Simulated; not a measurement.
# Ba, PBE: a self-consistent calculation at fixed positions

Program: an electronic-structure code (development build), plane waves with its own PAW datasets. The system is an isolated atom, molecule or cluster in a periodic box.

## Input

Lengths are in Å, energies in eV and positions fractional. Keys for the starting density, mixing and convergence are left out.

```yaml
crystal:
  lattice:
    - [8.765109, 0.0, 0.0]
    - [0.0, 6.519304, 0.0]
    - [0.0, 0.0, 6.146937]
  atoms:
    - { symbol: Ba, position: [0.771437, 0.526475, 0.035286] }
kpoints:
  mp_grid: { grid: [1, 1, 1], shift: [0.0, 0.0, 0.0] }
magnetization:
  spin_polarized: false
scf:
  occupations: { method: fermi_dirac }
  lower_state_search: "off"
hamiltonian:
  pseudopotentials: { kind: paw }
  xc: pbe
basis:
  ecutwfc: 420
```

## Result

- Free energy: -5949.0874 eV per cell, -5949.0874 eV per atom (its zero depends on the PAW datasets)
- Energy extrapolated to zero smearing: -5949.0858 eV per cell
- Valence electrons: 10
- k-points at the start of the run: 1
- Spin: not polarised

Electrons near each atom are the smooth valence density's integral over a sphere (radii in Å: Ba 1.40). The spheres may overlap, only waves up to 11 Å⁻¹ are summed, and the values aren't ionic charges.

| Atom | Electrons |
|---|---|
| Ba 1 | 7.18 |

Long-wave Fourier components of the smooth valence density, as its integral over the cell times exp(-iG·r), in electrons:

| h k l | d, Å | Re | Im |
|---|---|---|---|
| 1 0 0 | 8.765 | 1.13 | 8.32 |
| 0 1 0 | 6.519 | -7.03 | 1.18 |
| 0 0 1 | 6.147 | 6.64 | -1.50 |
| 1 1 0 | 5.231 | -1.88 | -6.05 |
| 1 -1 0 | 5.231 | 0.20 | -6.33 |
| 1 0 1 | 5.033 | 2.12 | 5.70 |
| 1 0 -1 | 5.033 | -0.53 | 6.06 |
| 0 1 1 | 4.472 | -5.07 | 2.07 |
| 0 1 -1 | 4.472 | -5.47 | -0.30 |
| 2 0 0 | 4.383 | -5.50 | 1.52 |
| 1 1 1 | 3.984 | -2.48 | -4.30 |
| 1 1 -1 | 3.984 | -0.39 | -4.95 |
| 1 -1 1 | 3.984 | -0.94 | -4.87 |
| 1 -1 -1 | 3.984 | 1.24 | -4.81 |

This state isn't known to be the ground state.
